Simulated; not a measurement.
# ScO2Cu, revPBE0: a self-consistent calculation at fixed positions

Program: an electronic-structure code (development build), plane waves with its own PAW datasets. The cell is strained, with displaced atoms. It was generated, and needn't be a real material.

## Input

Lengths are in Å, energies in eV and positions fractional. Keys for the starting density, mixing and convergence are left out.

```yaml
crystal:
  lattice:
    - [1.621421, 2.812695, -0.004422]
    - [-1.628048, 2.816521, 0.002666]
    - [-1.638397, 0.938316, 5.766369]
  atoms:
    - { symbol: Sc, position: [0.530511, 0.9525, 0.517692] }
    - { symbol: O, position: [0.100975, 0.785805, 0.320449] }
    - { symbol: O, position: [0.904275, 0.210837, 0.688419] }
    - { symbol: Cu, position: [0.018708, 0.988799, 0.005219], spin: 1.0 }
kpoints:
  mp_grid: { grid: [4, 4, 2], shift: [0, 0, 0] }
magnetization:
  spin_polarized: true
scf:
  occupations: { method: cold, width: 0.0137 }
hamiltonian:
  pseudopotentials: { kind: paw }
  xc: revpbe0
basis:
  ecutwfc: 420
```

## Result

The hybrid ran on the mesh above. Its free energy and density were then corrected to a 6×7×3 mesh, by adding the change that a revPBE run showed between the two meshes.

- Free energy: -9907.0128 eV per cell, -2476.7532 eV per atom (its zero depends on the PAW datasets)
- Valence electrons: 42
- k-points at the start of the run: 20
- Spin: collinear, with every site's spin moment under 0.01 μB

Electrons near each atom are the smooth valence density's integral over a sphere (radii in Å: Sc 1.40, O 0.95, Cu 1.40). The spheres may overlap, only waves up to 11 Å⁻¹ are summed, and the values aren't ionic charges.

| Atom | Electrons |
|---|---|
| Sc 1 | 9.79 |
| O 2 | 5.78 |
| O 3 | 5.83 |
| Cu 4 | 19.08 |

Long-wave Fourier components of the smooth valence density, as its integral over the cell times exp(-iG·r), in electrons:

| h k l | d, Å | Re | Im |
|---|---|---|---|
| 0 0 1 | 5.763 | 3.96 | 0.52 |
| 0 0 2 | 2.881 | 14.3 | -1.94 |
| 0 1 1 | 2.782 | 15.2 | -0.68 |
| 1 1 0 | 2.778 | 14.8 | -1.33 |
| 1 0 0 | 2.773 | 15.3 | -0.64 |
| 1 0 -1 | 2.677 | 21.0 | -1.61 |
| 1 1 1 | 2.676 | 21.9 | -1.20 |
| 0 1 0 | 2.676 | 21.1 | 2.63 |
| 0 1 2 | 2.364 | 11.3 | 0.76 |
| 1 1 -1 | 2.359 | 11.0 | 0.74 |
| 1 0 1 | 2.352 | 11.0 | -3.12 |
| 1 0 -2 | 2.186 | 0.96 | -1.06 |
| 1 1 2 | 2.182 | 0.82 | -0.41 |
| 0 1 -1 | 2.180 | 1.26 | -0.81 |

This state isn't known to be the ground state.
